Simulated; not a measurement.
# Se4K2Fe2, PBE: a self-consistent calculation at fixed positions

Program: an electronic-structure code (development build), plane waves with its own PAW datasets. The cell is a slab in vacuum. It was generated, and needn't be a real material.

## Input

Lengths are in Å, energies in eV and positions fractional. Keys for the starting density, mixing and convergence are left out.

```yaml
crystal:
  lattice:
    - [7.665504, 0.0, 0.0]
    - [0.103286, 5.650886, 0.0]
    - [0.0, 0.0, 13.505259]
  atoms:
    - { symbol: Se, position: [0.847929, 0.392013, 0.135859] }
    - { symbol: Se, position: [0.350563, 0.38643, 0.037248] }
    - { symbol: K, position: [0.617817, 0.865791, 0.218238] }
    - { symbol: K, position: [0.951677, 0.373032, 0.319623] }
    - { symbol: Fe, position: [0.090101, 0.081512, 0.084855] }
    - { symbol: Fe, position: [0.065534, 0.654736, 0.07917] }
    - { symbol: Se, position: [0.111146, 0.933486, 0.241571] }
    - { symbol: Se, position: [0.454854, 0.387987, 0.368108] }
kpoints:
  mp_grid: { grid: [3, 3, 1], shift: [0.0, 0.5, 0.0] }
magnetization:
  spin_polarized: false
scf:
  occupations: { method: fermi_dirac }
  lower_state_search: "off"
hamiltonian:
  pseudopotentials: { kind: paw }
  xc: pbe
basis:
  ecutwfc: 420
```

## Result

- Free energy: -33910.0290 eV per cell, -4238.7536 eV per atom (its zero depends on the PAW datasets)
- Energy extrapolated to zero smearing: -33909.7402 eV per cell
- Valence electrons: 114
- k-points at the start of the run: 5
- Spin: not polarised

Electrons near each atom are the smooth valence density's integral over a sphere (radii in Å: Se 1.40, K 1.40, Fe 1.40). The spheres may overlap, only waves up to 11 Å⁻¹ are summed, and the values aren't ionic charges.

| Atom | Electrons |
|---|---|
| Se 1 | 14.99 |
| Se 2 | 14.69 |
| K 3 | 7.79 |
| K 4 | 7.93 |
| Fe 5 | 15.35 |
| Fe 6 | 15.23 |
| Se 7 | 14.91 |
| Se 8 | 14.66 |

Long-wave Fourier components of the smooth valence density, as its integral over the cell times exp(-iG·r), in electrons:

| h k l | d, Å | Re | Im |
|---|---|---|---|
| 0 0 1 | 13.505 | 41.1 | -74.3 |
| 1 0 0 | 7.664 | 24.7 | -20.2 |
| 0 0 2 | 6.753 | -1.71 | -30.5 |
| 1 0 1 | 6.666 | 19.8 | -32.2 |
| 1 0 -1 | 6.666 | 31.7 | 5.78 |
| 0 1 0 | 5.651 | -15.6 | -16.7 |
| 0 1 1 | 5.213 | -10.1 | 2.55 |
| 0 1 -1 | 5.213 | 4.29 | -3.97 |
| 1 0 2 | 5.067 | -6.64 | -47.3 |
| 1 0 -2 | 5.067 | -2.80 | 18.1 |
| 1 1 0 | 4.588 | 14.3 | 2.22 |
| 1 -1 0 | 4.509 | 14.4 | -16.3 |
| 0 0 3 | 4.502 | 10.6 | -30.6 |
| 1 1 1 | 4.345 | -9.48 | -11.2 |

This state isn't known to be the ground state.
